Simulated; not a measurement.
# InSiTe3, PBEsol: a self-consistent calculation at fixed positions

Program: an electronic-structure code (development build), plane waves with its own PAW datasets. The cell is strained, with displaced atoms. It was generated, and needn't be a real material.

## Input

Lengths are in Å, energies in eV and positions fractional. Keys for the starting density, mixing and convergence are left out.

```yaml
crystal:
  lattice:
    - [3.455359, 6.126895, 0.087964]
    - [-3.609362, 6.215809, 0.027371]
    - [0.0611, 0.067147, 6.69135]
  atoms:
    - { symbol: In, position: [0.335562, 0.324031, 0.509317] }
    - { symbol: Si, position: [0.026144, 0.972524, 0.308071] }
    - { symbol: Te, position: [0.033509, 0.653491, 0.224968] }
    - { symbol: Te, position: [0.339802, 0.98212, 0.207224] }
    - { symbol: Te, position: [0.643703, 0.370162, 0.23755] }
kpoints:
  mp_grid: { grid: [3, 3, 3], shift: [0.5, 0.5, 0.5] }
magnetization:
  spin_polarized: false
scf:
  occupations: { method: methfessel_paxton, width: 0.0274 }
  lower_state_search: "off"
hamiltonian:
  pseudopotentials: { kind: paw }
  xc: pbesol
basis:
  ecutwfc: 420
```

## Result

- Free energy: -26849.0513 eV per cell, -5369.8103 eV per atom (its zero depends on the PAW datasets)
- Energy extrapolated to zero smearing: -26849.0508 eV per cell
- Valence electrons: 65
- k-points at the start of the run: 14
- Spin: not polarised

Electrons near each atom are the smooth valence density's integral over a sphere (radii in Å: In 1.40, Si 1.40, Te 1.40). The spheres may overlap, only waves up to 11 Å⁻¹ are summed, and the values aren't ionic charges.

| Atom | Electrons |
|---|---|
| In 1 | 11.32 |
| Si 2 | 3.36 |
| Te 3 | 14.14 |
| Te 4 | 14.13 |
| Te 5 | 13.96 |

Long-wave Fourier components of the smooth valence density, as the integral over the cell of the density times exp(-iG·r), in electrons:

| h k l | d, Å | Re | Im |
|---|---|---|---|
| 0 0 1 | 6.690 | -5.31 | -43.8 |
| 0 1 0 | 6.197 | -5.80 | -6.62 |
| 1 1 0 | 6.169 | -0.68 | 8.43 |
| 1 0 0 | 6.063 | -5.33 | -13.6 |
| 1 1 1 | 4.580 | 2.41 | -14.3 |
| 0 1 -1 | 4.560 | 1.95 | 8.66 |
| 1 0 1 | 4.550 | 1.09 | 5.90 |
| 0 1 1 | 4.533 | 8.51 | 11.2 |
| 1 1 -1 | 4.491 | 4.36 | -4.74 |
| 1 0 -1 | 4.437 | 6.61 | 6.31 |
| 1 2 0 | 3.594 | -7.30 | -25.3 |
| 1 -1 0 | 3.531 | -6.05 | -27.3 |
| 2 1 0 | 3.515 | -3.44 | 28.3 |
| 0 0 2 | 3.345 | -21.5 | -9.93 |

This state isn't known to be the ground state.
